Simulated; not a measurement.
# Yb2Br4, r2SCAN: a self-consistent calculation at fixed positions

Program: an electronic-structure code (development build), plane waves with its own PAW datasets. The cell is a known structure type with other elements put in, at an estimated volume. It was generated, and needn't be a real material.

## Input

Lengths are in Å, energies in eV and positions fractional. Keys for the starting density, mixing and convergence are left out.

```yaml
crystal:
  lattice:
    - [0.0, 4.312936, 4.312936]
    - [4.312936, 0.0, 4.312936]
    - [4.312936, 4.312936, 0.0]
  atoms:
    - { symbol: Yb, position: [0.0, 0.0, 0.0] }
    - { symbol: Yb, position: [0.25, 0.25, 0.25] }
    - { symbol: Br, position: [0.625, 0.625, 0.625] }
    - { symbol: Br, position: [0.125, 0.625, 0.625] }
    - { symbol: Br, position: [0.625, 0.625, 0.125] }
    - { symbol: Br, position: [0.625, 0.125, 0.625] }
kpoints:
  mp_grid: { grid: [4, 4, 4], shift: [0.0, 0.0, 0.0] }
magnetization:
  spin_polarized: false
scf:
  occupations: { method: fermi_dirac, width: 0.1101 }
  lower_state_search: standard
hamiltonian:
  pseudopotentials: { kind: paw }
  xc: r2scan
basis:
  ecutwfc: 500
```

## Result

- Free energy: -38785.8693 eV per cell, -6464.3115 eV per atom (its zero depends on the PAW datasets)
- Energy extrapolated to zero smearing: -38785.7781 eV per cell
- Valence electrons: 76
- k-points at the start of the run: 8
- Spin: not polarised

Electrons near each atom are the smooth valence density's integral over a sphere (radii in Å: Yb 1.40, Br 1.40). The spheres may overlap, only waves up to 11 Å⁻¹ are summed, and the values aren't ionic charges.

| Atom | Electrons |
|---|---|
| Yb 1 | 21.89 |
| Yb 2 | 21.89 |
| Br 3 | 6.15 |
| Br 4 | 6.15 |
| Br 5 | 6.15 |
| Br 6 | 6.15 |

Long-wave Fourier components of the smooth valence density, as the integral over the cell of the density times exp(-iG·r), in electrons:

| h k l | d, Å | Re | Im |
|---|---|---|---|
| 0 0 1 | 4.980 | 12.8 | -12.8 |
| 0 1 0 | 4.980 | 12.8 | -12.8 |
| 1 0 0 | 4.980 | 12.8 | -12.8 |
| 1 1 1 | 4.980 | 12.8 | 12.8 |
| 0 1 -1 | 3.050 | 33.3 | 0.00 |
| 1 0 -1 | 3.050 | 33.3 | 0.00 |
| 1 1 2 | 3.050 | 33.3 | 0.00 |
| 1 2 1 | 3.050 | 33.3 | 0.00 |
| 1 -1 0 | 3.050 | 33.3 | 0.00 |
| 2 1 1 | 3.050 | 33.3 | 0.00 |
| 0 1 2 | 2.601 | 18.2 | 18.2 |
| 0 2 1 | 2.601 | 18.2 | 18.2 |
| 1 0 2 | 2.601 | 18.2 | 18.2 |
| 1 2 2 | 2.601 | 18.2 | -18.2 |

This state isn't known to be the ground state.
